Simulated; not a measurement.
# F6CrCs2, PBE: a self-consistent calculation at fixed positions

Program: an electronic-structure code (development build), plane waves with its own PAW datasets. The cell is strained, with displaced atoms. It was generated, and needn't be a real material.

## Input

Lengths are in Å, energies in eV and positions fractional. Keys for the starting density, mixing and convergence are left out.

```yaml
crystal:
  lattice:
    - [-0.021466, 4.503934, 4.503313]
    - [4.509981, -0.012012, 4.493859]
    - [4.517037, 4.501536, -0.019069]
  atoms:
    - { symbol: F, position: [0.828433, 0.181502, 0.201402] }
    - { symbol: F, position: [0.212328, 0.817542, 0.168074] }
    - { symbol: F, position: [0.187767, 0.810968, 0.815194] }
    - { symbol: F, position: [0.816793, 0.185572, 0.806642] }
    - { symbol: F, position: [0.200004, 0.190066, 0.773985] }
    - { symbol: F, position: [0.803837, 0.818203, 0.201483] }
    - { symbol: Cr, position: [0.00166, 0.00354, 0.00419] }
    - { symbol: Cs, position: [0.2521, 0.227428, 0.224879] }
    - { symbol: Cs, position: [0.750549, 0.759424, 0.739668] }
kpoints:
  mp_grid: { grid: [4, 4, 4], shift: [0.5, 0.0, 0.0] }
magnetization:
  spin_polarized: true
  magnetic_field: 3.41
scf:
  occupations: { method: fermi_dirac, width: 0.0155 }
hamiltonian:
  pseudopotentials: { kind: paw }
  xc: pbe
basis:
  ecutwfc: 420
```

## Result

- Free energy: -19576.2111 eV per cell, -2175.1346 eV per atom (its zero depends on the PAW datasets)
- Energy extrapolated to zero smearing: -19576.2110 eV per cell
- Valence electrons: 74
- k-points at the start of the run: 32
- Spin: collinear
- Total spin moment of the cell: about 2.0 μB

Electrons near each atom are the smooth valence density's integral over a sphere (radii in Å: F 0.96, Cr 1.40, Cs 1.40). The spheres may overlap, only waves up to 11 Å⁻¹ are summed, and the values aren't ionic charges. The spin moments are the program's own, from other spheres that don't overlap.

| Atom | Electrons | Spin moment, μB |
|---|---|---|
| F 1 | 6.79 | 0.03 |
| F 2 | 6.80 | 0.02 |
| F 3 | 6.78 | 0.02 |
| F 4 | 6.78 | 0.01 |
| F 5 | 6.77 | 0.03 |
| F 6 | 6.78 | 0.03 |
| Cr 7 | 17.35 | 1.43 |
| Cs 8 | 6.69 | 0.00 |
| Cs 9 | 6.69 | 0.00 |

Long-wave Fourier components of the smooth valence density, as its integral over the cell times exp(-iG·r), in electrons:

| h k l | d, Å | Re | Im |
|---|---|---|---|
| 1 0 0 | 5.225 | 25.6 | -0.87 |
| 0 0 1 | 5.221 | 25.3 | 0.23 |
| 0 1 0 | 5.210 | 28.4 | -0.28 |
| 1 1 1 | 5.192 | 24.9 | -1.08 |
| 0 1 1 | 4.524 | 16.8 | -0.33 |
| 1 0 1 | 4.509 | 16.7 | -1.86 |
| 1 1 0 | 4.508 | 16.4 | -1.98 |
| 1 0 -1 | 3.204 | 9.86 | -1.75 |
| 1 -1 0 | 3.199 | 11.7 | 1.17 |
| 0 1 -1 | 3.191 | 11.0 | 2.04 |
| 1 1 2 | 3.188 | 9.98 | 2.84 |
| 2 1 1 | 3.184 | 10.7 | -0.42 |
| 1 2 1 | 3.183 | 11.6 | 0.46 |
| 1 -1 -1 | 2.733 | 4.27 | -0.15 |

This state isn't known to be the ground state.
